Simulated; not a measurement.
# Ce2Ni4, r2SCAN: a self-consistent calculation at fixed positions

Program: an electronic-structure code (development build), plane waves with its own PAW datasets. The cell matches entry 1524647 of the Crystallography Open Database, at 1.035 times its volume per atom.

## Input

Lengths are in Å, energies in eV and positions fractional. Keys for the starting density, mixing and convergence are left out.

```yaml
crystal:
  lattice:
    - [0.0, 3.65368564, 3.65368564]
    - [3.65368564, 0.0, 3.65368564]
    - [3.65368564, 3.65368564, 0.0]
  atoms:
    - { symbol: Ce, position: [0.0, 0.0, 0.0], spin: 1.0 }
    - { symbol: Ce, position: [0.25, 0.25, 0.25], spin: 1.0 }
    - { symbol: Ni, position: [0.625, 0.625, 0.625], spin: 2.0 }
    - { symbol: Ni, position: [0.125, 0.625, 0.625], spin: 2.0 }
    - { symbol: Ni, position: [0.625, 0.625, 0.125], spin: 2.0 }
    - { symbol: Ni, position: [0.625, 0.125, 0.625], spin: 2.0 }
kpoints:
  mp_grid: { grid: [4, 4, 4], shift: [0.0, 0.0, 0.0] }
magnetization:
  spin_polarized: true
scf:
  occupations: { method: fermi_dirac }
hamiltonian:
  pseudopotentials: { kind: paw }
  xc: r2scan
basis:
  ecutwfc: 500
```

## Result

- Free energy: -36562.4378 eV per cell, -6093.7396 eV per atom (its zero depends on the PAW datasets)
- Energy extrapolated to zero smearing: -36562.3074 eV per cell
- Valence electrons: 96
- k-points at the start of the run: 8
- Spin: collinear
- Total spin moment of the cell: about 1.7 μB

Electrons near each atom are the smooth valence density's integral over a sphere (radii in Å: Ce 1.40, Ni 1.38). The spheres may overlap, only waves up to 11 Å⁻¹ are summed, and the values aren't ionic charges. The spin moments are the program's own, from other spheres that don't overlap.

| Atom | Electrons | Spin moment, μB |
|---|---|---|
| Ce 1 | 9.54 | 0.82 |
| Ce 2 | 9.54 | 0.82 |
| Ni 3 | 17.73 | -0.09 |
| Ni 4 | 17.73 | -0.09 |
| Ni 5 | 17.73 | -0.09 |
| Ni 6 | 17.73 | -0.09 |

Long-wave Fourier components of the smooth valence density, as its integral over the cell times exp(-iG·r), in electrons:

| h k l | d, Å | Re | Im |
|---|---|---|---|
| 0 0 1 | 4.219 | -14.8 | 14.8 |
| 0 1 0 | 4.219 | -14.8 | 14.8 |
| 1 0 0 | 4.219 | -14.8 | 14.8 |
| 1 1 1 | 4.219 | -14.8 | -14.8 |
| 0 1 -1 | 2.583 | 6.70 | 0.00 |
| 1 0 -1 | 2.583 | 6.70 | 0.00 |
| 1 1 2 | 2.583 | 6.70 | 0.00 |
| 1 2 1 | 2.583 | 6.70 | 0.00 |
| 1 -1 0 | 2.583 | 6.70 | 0.00 |
| 2 1 1 | 2.583 | 6.70 | 0.00 |
| 0 1 2 | 2.203 | 18.2 | 18.2 |
| 0 2 1 | 2.203 | 18.2 | 18.2 |
| 1 0 2 | 2.203 | 18.2 | 18.2 |
| 1 1 -1 | 2.203 | 18.2 | -18.2 |

This state isn't known to be the ground state. An open f shell has many self-consistent states, and a run often ends in a higher one.
